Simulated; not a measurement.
# Ge4Mn2Fe4, PBE: a self-consistent calculation at fixed positions

Program: an electronic-structure code (development build), plane waves with its own PAW datasets. The cell is a known structure type with other elements put in, then strained and with its atoms displaced. It was generated, and needn't be a real material.

## Input

Lengths are in Å, energies in eV and positions fractional. Keys for the starting density, mixing and convergence are left out.

```yaml
crystal:
  lattice:
    - [4.88589, 0.052219, -0.003393]
    - [0.041645, 3.911138, 0.032433]
    - [-0.004619, 0.055366, 6.83662]
  atoms:
    - { symbol: Ge, position: [0.24994, 0.490329, 0.797234] }
    - { symbol: Ge, position: [0.751857, 0.503907, 0.197634] }
    - { symbol: Mn, position: [0.006582, 0.006634, 0.995881] }
    - { symbol: Mn, position: [0.497858, 0.987152, 0.996542] }
    - { symbol: Fe, position: [0.253448, 0.498652, 0.152628] }
    - { symbol: Fe, position: [0.749848, 0.494152, 0.843113] }
    - { symbol: Fe, position: [0.999038, 0.495597, 0.498704] }
    - { symbol: Fe, position: [0.498048, 0.508943, 0.496124] }
    - { symbol: Ge, position: [0.254262, 0.000878, 0.373514] }
    - { symbol: Ge, position: [0.757142, 0.992707, 0.628447] }
kpoints:
  mp_grid: { grid: [4, 5, 3], shift: [0.0, 0.5, 0.0] }
magnetization:
  spin_polarized: false
scf:
  occupations: { method: fermi_dirac }
  lower_state_search: "off"
hamiltonian:
  pseudopotentials: { kind: paw }
  xc: pbe
basis:
  ecutwfc: 420
```

## Result

- Free energy: -42899.2152 eV per cell, -4289.9215 eV per atom (its zero depends on the PAW datasets)
- Energy extrapolated to zero smearing: -42898.9199 eV per cell
- Valence electrons: 150
- k-points at the start of the run: 31
- Spin: not polarised

Electrons near each atom are the smooth valence density's integral over a sphere (radii in Å: Ge 1.40, Mn 1.40, Fe 1.40). The spheres may overlap, only waves up to 11 Å⁻¹ are summed, and the values aren't ionic charges.

| Atom | Electrons |
|---|---|
| Ge 1 | 13.37 |
| Ge 2 | 13.35 |
| Mn 3 | 14.84 |
| Mn 4 | 14.85 |
| Fe 5 | 16.22 |
| Fe 6 | 16.23 |
| Fe 7 | 16.26 |
| Fe 8 | 16.26 |
| Ge 9 | 13.23 |
| Ge 10 | 13.23 |

Long-wave Fourier components of the smooth valence density, as its integral over the cell times exp(-iG·r), in electrons:

| h k l | d, Å | Re | Im |
|---|---|---|---|
| 0 0 1 | 6.836 | 4.71 | 0.64 |
| 1 0 0 | 4.885 | 0.03 | -0.80 |
| 1 0 -1 | 3.978 | 16.1 | -1.36 |
| 1 0 1 | 3.971 | -16.7 | 0.51 |
| 0 1 0 | 3.910 | -28.2 | 0.30 |
| 0 1 1 | 3.418 | 13.2 | 0.13 |
| 0 0 2 | 3.418 | 20.6 | 1.10 |
| 0 1 -1 | 3.370 | 11.6 | -1.36 |
| 1 1 0 | 3.085 | -0.69 | -2.81 |
| 1 -1 0 | 3.021 | 1.33 | 1.72 |
| 1 1 1 | 2.825 | -12.5 | -0.81 |
| 1 0 -2 | 2.803 | -8.86 | -0.26 |
| 1 1 -1 | 2.799 | 13.0 | -0.95 |
| 1 0 2 | 2.798 | 8.83 | -1.85 |

This state isn't known to be the ground state.
